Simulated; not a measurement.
# Ba2WPdO6, r2SCAN: a self-consistent calculation at fixed positions

Program: an electronic-structure code (development build), plane waves with its own PAW datasets. The cell is a known structure type with other elements put in, at an estimated volume. It was generated, and needn't be a real material.

## Input

Lengths are in Å, energies in eV and positions fractional. Keys for the starting density, mixing and convergence are left out.

```yaml
crystal:
  lattice:
    - [0.0, 4.064912, 4.064912]
    - [4.064912, 0.0, 4.064912]
    - [4.064912, 4.064912, 0.0]
  atoms:
    - { symbol: Ba, position: [0.25, 0.25, 0.25] }
    - { symbol: Ba, position: [0.75, 0.75, 0.75] }
    - { symbol: W, position: [0.0, 0.0, 0.0] }
    - { symbol: Pd, position: [0.5, 0.5, 0.5] }
    - { symbol: O, position: [0.753, 0.247, 0.247] }
    - { symbol: O, position: [0.247, 0.753, 0.247] }
    - { symbol: O, position: [0.247, 0.753, 0.753] }
    - { symbol: O, position: [0.753, 0.247, 0.753] }
    - { symbol: O, position: [0.247, 0.247, 0.753] }
    - { symbol: O, position: [0.753, 0.753, 0.247] }
kpoints:
  mp_grid: { grid: [4, 4, 4], shift: [0.0, 0.0, 0.0] }
magnetization:
  spin_polarized: false
scf:
  occupations: { method: cold, width: 0.0102 }
  lower_state_search: "off"
hamiltonian:
  pseudopotentials: { kind: paw }
  xc: r2scan
basis:
  ecutwfc: 500
```

## Result

- Free energy: -32730.0917 eV per cell, -3273.0092 eV per atom (its zero depends on the PAW datasets)
- Energy extrapolated to zero smearing: -32730.0916 eV per cell
- Valence electrons: 88
- k-points at the start of the run: 8
- Spin: not polarised

Electrons near each atom are the smooth valence density's integral over a sphere (radii in Å: Ba 1.40, W 1.40, Pd 1.40, O 0.95). The spheres may overlap, only waves up to 11 Å⁻¹ are summed, and the values aren't ionic charges.

| Atom | Electrons |
|---|---|
| Ba 1 | 7.40 |
| Ba 2 | 7.40 |
| W 3 | 12.83 |
| Pd 4 | 17.71 |
| O 5 | 5.73 |
| O 6 | 5.73 |
| O 7 | 5.73 |
| O 8 | 5.73 |
| O 9 | 5.73 |
| O 10 | 5.73 |

Long-wave Fourier components of the smooth valence density, as its integral over the cell times exp(-iG·r), in electrons:

| h k l | d, Å | Re | Im |
|---|---|---|---|
| 0 0 1 | 4.694 | -3.94 | 0.00 |
| 0 1 0 | 4.694 | -3.94 | 0.00 |
| 1 0 0 | 4.694 | -3.94 | 0.00 |
| 1 1 1 | 4.694 | -3.94 | 0.00 |
| 0 1 1 | 4.065 | 22.9 | 0.00 |
| 1 0 1 | 4.065 | 22.9 | 0.00 |
| 1 1 0 | 4.065 | 22.9 | 0.00 |
| 0 1 -1 | 2.874 | 15.5 | 0.00 |
| 1 0 -1 | 2.874 | 15.5 | 0.00 |
| 1 1 2 | 2.874 | 15.5 | 0.00 |
| 1 2 1 | 2.874 | 15.5 | 0.00 |
| 1 -1 0 | 2.874 | 15.5 | 0.00 |
| 2 1 1 | 2.874 | 15.5 | 0.00 |
| 0 1 2 | 2.451 | -4.29 | 0.00 |

This state isn't known to be the ground state.
